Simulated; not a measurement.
# Cu2Ga2O4, r2SCAN: a self-consistent calculation at fixed positions

Program: an electronic-structure code (development build), plane waves with its own PAW datasets. The cell is a known structure type with other elements put in, then strained and with its atoms displaced. It was generated, and needn't be a real material.

## Input

Lengths are in Å, energies in eV and positions fractional. Keys for the starting density, mixing and convergence are left out.

```yaml
crystal:
  lattice:
    - [1.65141, 2.742484, -0.052161]
    - [-1.611327, 2.719343, -0.122583]
    - [0.248825, -0.356476, 11.345316]
  atoms:
    - { symbol: Cu, position: [0.342092, 0.32182, 0.24792] }
    - { symbol: Cu, position: [0.665798, 0.682512, 0.748291] }
    - { symbol: Ga, position: [0.001945, 0.993713, 0.999521] }
    - { symbol: Ga, position: [0.98057, 0.017371, 0.499769] }
    - { symbol: O, position: [0.334374, 0.349, 0.081732] }
    - { symbol: O, position: [0.662576, 0.688175, 0.585569] }
    - { symbol: O, position: [0.331056, 0.349855, 0.402039] }
    - { symbol: O, position: [0.655811, 0.674828, 0.906001] }
kpoints:
  mp_grid: { grid: [6, 6, 2], shift: [0.0, 0.5, 0.0] }
magnetization:
  spin_polarized: true
scf:
  occupations: { method: fermi_dirac }
hamiltonian:
  pseudopotentials: { kind: paw }
  xc: r2scan
basis:
  ecutwfc: 500
```

## Result

- Free energy: -23117.6412 eV per cell, -2889.7052 eV per atom (its zero depends on the PAW datasets)
- Energy extrapolated to zero smearing: -23117.6384 eV per cell
- Valence electrons: 88
- k-points at the start of the run: 36
- Spin: collinear, with every site's spin moment under 0.01 μB

Electrons near each atom are the smooth valence density's integral over a sphere (radii in Å: Cu 1.40, Ga 1.40, O 0.95). The spheres may overlap, only waves up to 11 Å⁻¹ are summed, and the values aren't ionic charges.

| Atom | Electrons |
|---|---|
| Cu 1 | 19.10 |
| Cu 2 | 19.06 |
| Ga 3 | 12.18 |
| Ga 4 | 12.08 |
| O 5 | 5.73 |
| O 6 | 5.73 |
| O 7 | 5.73 |
| O 8 | 5.73 |

Long-wave Fourier components of the smooth valence density, as the integral over the cell of the density times exp(-iG·r), in electrons:

| h k l | d, Å | Re | Im |
|---|---|---|---|
| 0 0 1 | 11.320 | 0.20 | 0.02 |
| 0 0 2 | 5.660 | -2.70 | 0.07 |
| 0 0 3 | 3.773 | 0.62 | 0.13 |
| 0 0 4 | 2.830 | 35.1 | -0.14 |
| 1 0 0 | 2.819 | -6.52 | 1.09 |
| 0 1 0 | 2.778 | -3.29 | 0.39 |
| 0 1 -1 | 2.743 | 32.6 | -0.58 |
| 1 0 1 | 2.739 | -31.6 | -1.38 |
| 1 0 -1 | 2.732 | 31.1 | -2.17 |
| 1 1 0 | 2.727 | -6.17 | 1.51 |
| 1 1 -1 | 2.690 | -30.4 | 1.91 |
| 0 1 1 | 2.655 | -32.6 | 1.61 |
| 1 1 1 | 2.613 | 30.6 | -0.91 |
| 0 1 -2 | 2.566 | 24.2 | -0.16 |

This state isn't known to be the ground state.
